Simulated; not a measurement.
# Pb4Ru4, r2SCAN: a self-consistent calculation at fixed positions

Program: an electronic-structure code (development build), plane waves with its own PAW datasets. The cell is a known structure type with other elements put in, at an estimated volume. It was generated, and needn't be a real material.

## Input

Lengths are in Å, energies in eV and positions fractional. Keys for the starting density, mixing and convergence are left out.

```yaml
crystal:
  lattice:
    - [6.25502339, 0.0, 0.0]
    - [0.0, 5.82818256, 0.0]
    - [0.0, 0.0, 5.070063]
  atoms:
    - { symbol: Pb, position: [0.2309, 0.9792, 0.25] }
    - { symbol: Pb, position: [0.7691, 0.0208, 0.75] }
    - { symbol: Pb, position: [0.2309, 0.5208, 0.75] }
    - { symbol: Pb, position: [0.7691, 0.4792, 0.25] }
    - { symbol: Ru, position: [0.8691, 0.0886, 0.25] }
    - { symbol: Ru, position: [0.1309, 0.9114, 0.75] }
    - { symbol: Ru, position: [0.8691, 0.4114, 0.75] }
    - { symbol: Ru, position: [0.1309, 0.5886, 0.25] }
kpoints:
  mp_grid: { grid: [3, 3, 4], shift: [0.0, 0.0, 0.5] }
magnetization:
  spin_polarized: false
scf:
  occupations: { method: fermi_dirac }
  lower_state_search: "off"
hamiltonian:
  pseudopotentials: { kind: paw }
  xc: r2scan
basis:
  ecutwfc: 500
```

## Result

- Free energy: -71234.0980 eV per cell, -8904.2622 eV per atom (its zero depends on the PAW datasets)
- Energy extrapolated to zero smearing: -71234.0089 eV per cell
- Valence electrons: 120
- k-points at the start of the run: 8
- Spin: not polarised

Electrons near each atom are the smooth valence density's integral over a sphere (radii in Å: Pb 1.40, Ru 1.40). The spheres may overlap, only waves up to 11 Å⁻¹ are summed, and the values aren't ionic charges.

| Atom | Electrons |
|---|---|
| Pb 1 | 12.54 |
| Pb 2 | 12.54 |
| Pb 3 | 12.54 |
| Pb 4 | 12.54 |
| Ru 5 | 15.50 |
| Ru 6 | 15.50 |
| Ru 7 | 15.50 |
| Ru 8 | 15.50 |

Long-wave Fourier components of the smooth valence density, as its integral over the cell times exp(-iG·r), in electrons:

| h k l | d, Å | Re | Im |
|---|---|---|---|
| 1 0 0 | 6.255 | 44.2 | 0.00 |
| 1 1 0 | 4.264 | 24.3 | 0.00 |
| 1 -1 0 | 4.264 | -24.3 | 0.00 |
| 1 1 1 | 3.263 | -6.08 | 0.00 |
| 1 1 -1 | 3.263 | 6.08 | 0.00 |
| 1 -1 1 | 3.263 | -6.08 | 0.00 |
| 1 -1 -1 | 3.263 | 6.08 | 0.00 |
| 2 0 0 | 3.127 | -33.2 | 0.00 |
| 0 2 0 | 2.914 | 44.5 | 0.00 |
| 2 1 0 | 2.756 | 19.7 | 0.00 |
| 2 -1 0 | 2.756 | -19.7 | 0.00 |
| 1 2 0 | 2.642 | 13.2 | 0.00 |
| 1 -2 0 | 2.642 | 13.2 | 0.00 |
| 0 0 2 | 2.535 | -57.1 | 0.00 |

This state isn't known to be the ground state.
